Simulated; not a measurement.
# VN, r2SCANh: a self-consistent calculation at fixed positions

Program: an electronic-structure code (development build), plane waves with its own PAW datasets. The cell matches entry 1011318 of the Crystallography Open Database, at 0.972 times its volume per atom.

## Input

Lengths are in Å, energies in eV and positions fractional. Keys for the starting density, mixing and convergence are left out.

```yaml
crystal:
  lattice:
    - [0.0, 2.120092, 2.120092]
    - [2.120092, 0.0, 2.120092]
    - [2.120092, 2.120092, 0.0]
  atoms:
    - { symbol: V, position: [0.0, 0.0, 0.0], spin: 2.0 }
    - { symbol: "N", position: [0.5, 0.5, 0.5] }
kpoints:
  mp_grid: { grid: [4, 4, 4], shift: [0, 0, 0] }
magnetization:
  spin_polarized: true
scf:
  occupations: { method: fermi_dirac }
hamiltonian:
  pseudopotentials: { kind: paw }
  xc: r2scanh
basis:
  ecutwfc: 500
```

## Result

The hybrid ran on the mesh above. Its free energy and density were then corrected to a 7×7×7 mesh, by adding the change that an r2SCAN run showed between the two meshes.

- Free energy: -3303.2193 eV per cell, -1651.6096 eV per atom (its zero depends on the PAW datasets)
- Valence electrons: 18
- Spin: collinear
- Total spin moment of the cell: about 1.5 μB

Electrons near each atom are the smooth valence density's integral over a sphere (radii in Å: V 1.40, N 1.02). The spheres may overlap, only waves up to 11 Å⁻¹ are summed, and the values aren't ionic charges. The spin moments are the program's own, from other spheres that don't overlap.

| Atom | Electrons | Spin moment, μB |
|---|---|---|
| V 1 | 12.64 | 1.41 |
| N 2 | 5.04 | -0.02 |

Long-wave Fourier components of the smooth valence density, as its integral over the cell times exp(-iG·r), in electrons:

| h k l | d, Å | Re | Im |
|---|---|---|---|
| 0 0 1 | 2.448 | 4.20 | 0.00 |
| 0 1 0 | 2.448 | 4.20 | 0.00 |
| 1 0 0 | 2.448 | 4.20 | 0.00 |
| 1 1 1 | 2.448 | 4.20 | 0.00 |
| 0 1 1 | 2.120 | 8.34 | 0.00 |
| 1 0 1 | 2.120 | 8.46 | 0.00 |
| 1 1 0 | 2.120 | 8.34 | 0.00 |
| 0 1 -1 | 1.499 | 4.76 | 0.00 |
| 1 0 -1 | 1.499 | 4.74 | 0.00 |
| 1 1 2 | 1.499 | 4.76 | 0.00 |
| 1 2 1 | 1.499 | 4.72 | 0.00 |
| 1 -1 0 | 1.499 | 4.76 | 0.00 |
| 2 1 1 | 1.499 | 4.76 | 0.00 |
| 0 1 2 | 1.278 | 2.06 | 0.00 |

This state isn't known to be the ground state. A hybrid can settle in a wrong state on a partly filled d or f shell, so these values are doubtful.
